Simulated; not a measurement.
# Tl3SbS3, PBE: a self-consistent calculation at fixed positions

Program: an electronic-structure code (development build), plane waves with its own PAW datasets. The cell is a known structure type with other elements put in, then strained and with its atoms displaced. It was generated, and needn't be a real material.

## Input

Lengths are in Å, energies in eV and positions fractional. Keys for the starting density, mixing and convergence are left out.

```yaml
crystal:
  lattice:
    - [6.096662, 0.03036, 0.009718]
    - [-1.637962, 5.860574, -0.051465]
    - [-1.669496, -2.262439, 5.49102]
  atoms:
    - { symbol: Tl, position: [0.997736, 0.027352, 0.637499] }
    - { symbol: Tl, position: [0.588965, 0.008851, 0.97833] }
    - { symbol: Tl, position: [0.958302, 0.575761, 0.97698] }
    - { symbol: Sb, position: [0.424241, 0.421057, 0.433898] }
    - { symbol: S, position: [0.43251, 0.393792, 0.054294] }
    - { symbol: S, position: [0.044383, 0.430116, 0.413802] }
    - { symbol: S, position: [0.471941, 0.060394, 0.489356] }
kpoints:
  mp_grid: { grid: [4, 4, 4], shift: [0.0, 0.0, 0.5] }
magnetization:
  spin_polarized: false
scf:
  occupations: { method: fermi_dirac }
  lower_state_search: "off"
hamiltonian:
  pseudopotentials: { kind: paw }
  xc: pbe
basis:
  ecutwfc: 420
```

## Result

- Free energy: -43524.6763 eV per cell, -6217.8109 eV per atom (its zero depends on the PAW datasets)
- Energy extrapolated to zero smearing: -43524.6739 eV per cell
- Valence electrons: 72
- k-points at the start of the run: 32
- Spin: not polarised

Electrons near each atom are the smooth valence density's integral over a sphere (radii in Å: Tl 1.40, Sb 1.40, S 1.32). The spheres may overlap, only waves up to 11 Å⁻¹ are summed, and the values aren't ionic charges.

| Atom | Electrons |
|---|---|
| Tl 1 | 11.18 |
| Tl 2 | 11.21 |
| Tl 3 | 11.14 |
| Sb 4 | 13.31 |
| S 5 | 5.38 |
| S 6 | 5.34 |
| S 7 | 5.28 |

Long-wave Fourier components of the smooth valence density, as the integral over the cell of the density times exp(-iG·r), in electrons:

| h k l | d, Å | Re | Im |
|---|---|---|---|
| 0 0 1 | 5.475 | -1.87 | 1.55 |
| 1 0 0 | 5.449 | -3.86 | -1.32 |
| 0 1 0 | 5.411 | -3.05 | -10.0 |
| 0 1 -1 | 4.916 | 3.89 | -3.81 |
| 1 0 -1 | 4.888 | 5.87 | 1.26 |
| 1 -1 0 | 4.843 | 2.72 | -0.71 |
| 1 1 -1 | 3.650 | -21.7 | -0.90 |
| 1 -1 1 | 3.650 | -19.5 | -2.48 |
| 1 -1 -1 | 3.605 | -19.1 | -3.91 |
| 1 0 1 | 3.292 | -2.11 | 18.8 |
| 1 1 0 | 3.279 | -5.36 | 15.3 |
| 0 1 1 | 3.267 | -1.77 | 19.3 |
| 0 1 -2 | 2.945 | -6.95 | 9.79 |
| 1 0 -2 | 2.927 | -10.3 | 9.47 |

This state isn't known to be the ground state.
